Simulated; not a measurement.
# Si2Mn2Tb, PBE: a self-consistent calculation at fixed positions

Program: an electronic-structure code (development build), plane waves with its own PAW datasets. The cell is strained, with displaced atoms. It was generated, and needn't be a real material.

## Input

Lengths are in Å, energies in eV and positions fractional. Keys for the starting density, mixing and convergence are left out.

```yaml
crystal:
  lattice:
    - [0.033495, 3.969171, -0.048688]
    - [4.011596, 0.033495, -0.011934]
    - [2.03844, 2.066177, -4.919401]
  atoms:
    - { symbol: Si, position: [0.403185, 0.397531, 0.238933] }
    - { symbol: Si, position: [0.666808, 0.698204, 0.694094] }
    - { symbol: Mn, position: [0.800982, 0.234149, 0.49765] }
    - { symbol: Mn, position: [0.319573, 0.74468, 0.462269] }
    - { symbol: Tb, position: [0.945636, 0.914395, 0.010727] }
kpoints:
  mp_grid: { grid: [5, 5, 4], shift: [0.0, 0.0, 0.5] }
magnetization:
  spin_polarized: true
scf:
  occupations: { method: fermi_dirac }
hamiltonian:
  pseudopotentials: { kind: paw }
  xc: pbe
basis:
  ecutwfc: 420
```

## Result

- Free energy: -19014.0566 eV per cell, -3802.8113 eV per atom (its zero depends on the PAW datasets)
- Energy extrapolated to zero smearing: -19013.9344 eV per cell
- Valence electrons: 57
- k-points at the start of the run: 50
- Spin: collinear
- Total spin moment of the cell: about 8.9 μB

Electrons near each atom are the smooth valence density's integral over a sphere (radii in Å: Si 1.40, Mn 1.40, Tb 1.40). The spheres may overlap, only waves up to 11 Å⁻¹ are summed, and the values aren't ionic charges. The spin moments are the program's own, from other spheres that don't overlap.

| Atom | Electrons | Spin moment, μB |
|---|---|---|
| Si 1 | 4.02 | -0.04 |
| Si 2 | 4.21 | -0.04 |
| Mn 3 | 15.13 | 1.37 |
| Mn 4 | 15.10 | 1.33 |
| Tb 5 | 16.89 | 5.89 |

Long-wave Fourier components of the smooth valence density, as its integral over the cell times exp(-iG·r), in electrons:

| h k l | d, Å | Re | Im |
|---|---|---|---|
| 0 0 1 | 4.888 | -11.0 | -4.43 |
| 0 1 1 | 3.719 | 11.1 | 6.70 |
| 1 0 1 | 3.709 | 9.36 | 3.99 |
| 0 1 0 | 3.703 | 10.2 | 7.57 |
| 1 0 0 | 3.644 | 8.85 | 5.50 |
| 1 1 1 | 2.845 | -10.5 | 11.1 |
| 1 -1 0 | 2.798 | -5.54 | 6.73 |
| 1 0 2 | 2.550 | 13.9 | 1.93 |
| 0 1 2 | 2.537 | 6.84 | 2.86 |
| 0 1 -1 | 2.522 | 6.35 | 5.18 |
| 1 0 -1 | 2.487 | 12.5 | 2.00 |
| 1 1 2 | 2.483 | 25.1 | 5.52 |
| 0 0 2 | 2.444 | 25.5 | 2.64 |
| 1 -1 1 | 2.443 | 26.0 | -8.27 |

This state isn't known to be the ground state. An open f shell has many self-consistent states, and a run often ends in a higher one.
